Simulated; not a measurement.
# In4Sb4, r2SCAN: a self-consistent calculation at fixed positions

Program: an electronic-structure code (development build), plane waves with its own PAW datasets. The cell is disordered. It was generated, and needn't be a real material.

## Input

Lengths are in Å, energies in eV and positions fractional. Keys for the starting density, mixing and convergence are left out.

```yaml
crystal:
  lattice:
    - [7.629476, -0.80205, 0.739225]
    - [-0.093677, 7.118806, 1.009257]
    - [-1.054933, 0.69927, 4.918123]
  atoms:
    - { symbol: In, position: [0.108746, 0.337184, 0.093766] }
    - { symbol: In, position: [0.687613, 0.846837, 0.549461] }
    - { symbol: In, position: [0.722027, 0.145215, 0.939908] }
    - { symbol: In, position: [0.527911, 0.444549, 0.171789] }
    - { symbol: Sb, position: [0.282497, 0.729092, 0.687176] }
    - { symbol: Sb, position: [0.058543, 0.884095, 0.073401] }
    - { symbol: Sb, position: [0.319902, 0.18387, 0.688521] }
    - { symbol: Sb, position: [0.908372, 0.500925, 0.495428] }
kpoints:
  mp_grid: { grid: [3, 3, 4], shift: [0.0, 0.0, 0.0] }
magnetization:
  spin_polarized: false
scf:
  occupations: { method: fermi_dirac }
  lower_state_search: "off"
hamiltonian:
  pseudopotentials: { kind: paw }
  xc: r2scan
basis:
  ecutwfc: 500
```

## Result

- Free energy: -48442.3566 eV per cell, -6055.2946 eV per atom (its zero depends on the PAW datasets)
- Energy extrapolated to zero smearing: -48442.2857 eV per cell
- Valence electrons: 112
- k-points at the start of the run: 19
- Spin: not polarised

Electrons near each atom are the smooth valence density's integral over a sphere (radii in Å: In 1.40, Sb 1.40). The spheres may overlap, only waves up to 11 Å⁻¹ are summed, and the values aren't ionic charges.

| Atom | Electrons |
|---|---|
| In 1 | 11.33 |
| In 2 | 11.27 |
| In 3 | 11.31 |
| In 4 | 11.29 |
| Sb 5 | 12.91 |
| Sb 6 | 12.92 |
| Sb 7 | 12.96 |
| Sb 8 | 12.97 |

Long-wave Fourier components of the smooth valence density, as its integral over the cell times exp(-iG·r), in electrons:

| h k l | d, Å | Re | Im |
|---|---|---|---|
| 1 0 0 | 7.625 | 6.57 | -6.06 |
| 0 1 0 | 6.896 | -2.92 | -3.46 |
| 1 -1 0 | 5.305 | -1.29 | -3.95 |
| 1 1 0 | 4.944 | -1.66 | 5.33 |
| 0 0 1 | 4.856 | 2.78 | 8.56 |
| 0 1 1 | 4.585 | 5.04 | -2.81 |
| 1 0 -1 | 4.303 | -3.52 | 3.40 |
| 1 -1 -1 | 4.207 | 10.5 | 15.5 |
| 1 0 1 | 3.917 | 15.3 | -13.9 |
| 2 0 0 | 3.813 | -8.84 | -6.48 |
| 1 1 1 | 3.700 | 26.8 | 3.99 |
| 0 1 -1 | 3.551 | 12.4 | -27.4 |
| 0 2 0 | 3.448 | -7.55 | 12.4 |
| 2 -1 0 | 3.442 | -18.3 | -8.40 |

This state isn't known to be the ground state.
